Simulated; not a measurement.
# Mn2As2Tb2, a composed functional: a self-consistent calculation at fixed positions

Program: an electronic-structure code (development build), plane waves with its own PAW datasets. The cell is a known structure type with other elements put in, at an estimated volume. It was generated, and needn't be a real material.

## Input

Lengths are in Å, energies in eV and positions fractional. Keys for the starting density, mixing and convergence are left out.

```yaml
crystal:
  lattice:
    - [4.693966, 0.0, 0.0]
    - [0.0, 4.693966, 0.0]
    - [0.0, 0.0, 6.803663]
  atoms:
    - { symbol: Mn, position: [0.0, 0.0, 0.0] }
    - { symbol: Mn, position: [0.5, 0.5, 0.0] }
    - { symbol: As, position: [0.0, 0.5, 0.758] }
    - { symbol: As, position: [0.5, 0.0, 0.242] }
    - { symbol: Tb, position: [0.0, 0.0, 0.5] }
    - { symbol: Tb, position: [0.5, 0.5, 0.5] }
kpoints:
  mp_grid: { grid: [2, 2, 2], shift: [0, 0, 0] }
magnetization:
  spin_polarized: false
scf:
  occupations: { method: fermi_dirac }
hamiltonian:
  pseudopotentials: { kind: paw }
  xc:
    exchange: pbe
    correlation: pbe
    exx: { coeff: 0.406, omega: 0.14 }
basis:
  ecutwfc: 420
```

## Result

The hybrid ran on the mesh above. Its free energy and density were then corrected to a 4×4×3 mesh, by adding the change that a PBE run showed between the two meshes.

- Free energy: -37385.1317 eV per cell, -6230.8553 eV per atom (its zero depends on the PAW datasets)
- Valence electrons: 98
- Spin: not polarised

Electrons near each atom are the smooth valence density's integral over a sphere (radii in Å: Mn 1.40, As 1.40, Tb 1.40). The spheres may overlap, only waves up to 11 Å⁻¹ are summed, and the values aren't ionic charges.

| Atom | Electrons |
|---|---|
| Mn 1 | 13.91 |
| Mn 2 | 13.91 |
| As 3 | 14.16 |
| As 4 | 14.16 |
| Tb 5 | 16.71 |
| Tb 6 | 16.71 |

Long-wave Fourier components of the smooth valence density, as its integral over the cell times exp(-iG·r), in electrons:

| h k l | d, Å | Re | Im |
|---|---|---|---|
| 0 0 1 | 6.804 | -4.55 | 0.00 |
| 0 1 1 | 3.864 | 0.01 | -23.2 |
| 0 1 -1 | 3.864 | -0.01 | 23.2 |
| 1 0 1 | 3.864 | -0.01 | 23.2 |
| 1 0 -1 | 3.864 | 0.01 | -23.2 |
| 0 0 2 | 3.402 | 25.6 | 0.00 |
| 1 1 0 | 3.319 | 25.1 | 0.14 |
| 1 -1 0 | 3.319 | 25.1 | 0.00 |
| 1 1 1 | 2.983 | -2.93 | 0.12 |
| 1 1 -1 | 2.983 | -2.93 | 0.12 |
| 1 -1 1 | 2.983 | -3.00 | 0.00 |
| 1 -1 -1 | 2.983 | -3.00 | 0.00 |
| 0 1 2 | 2.755 | 0.00 | -1.66 |
| 0 1 -2 | 2.755 | 0.00 | 1.66 |

This state isn't known to be the ground state.
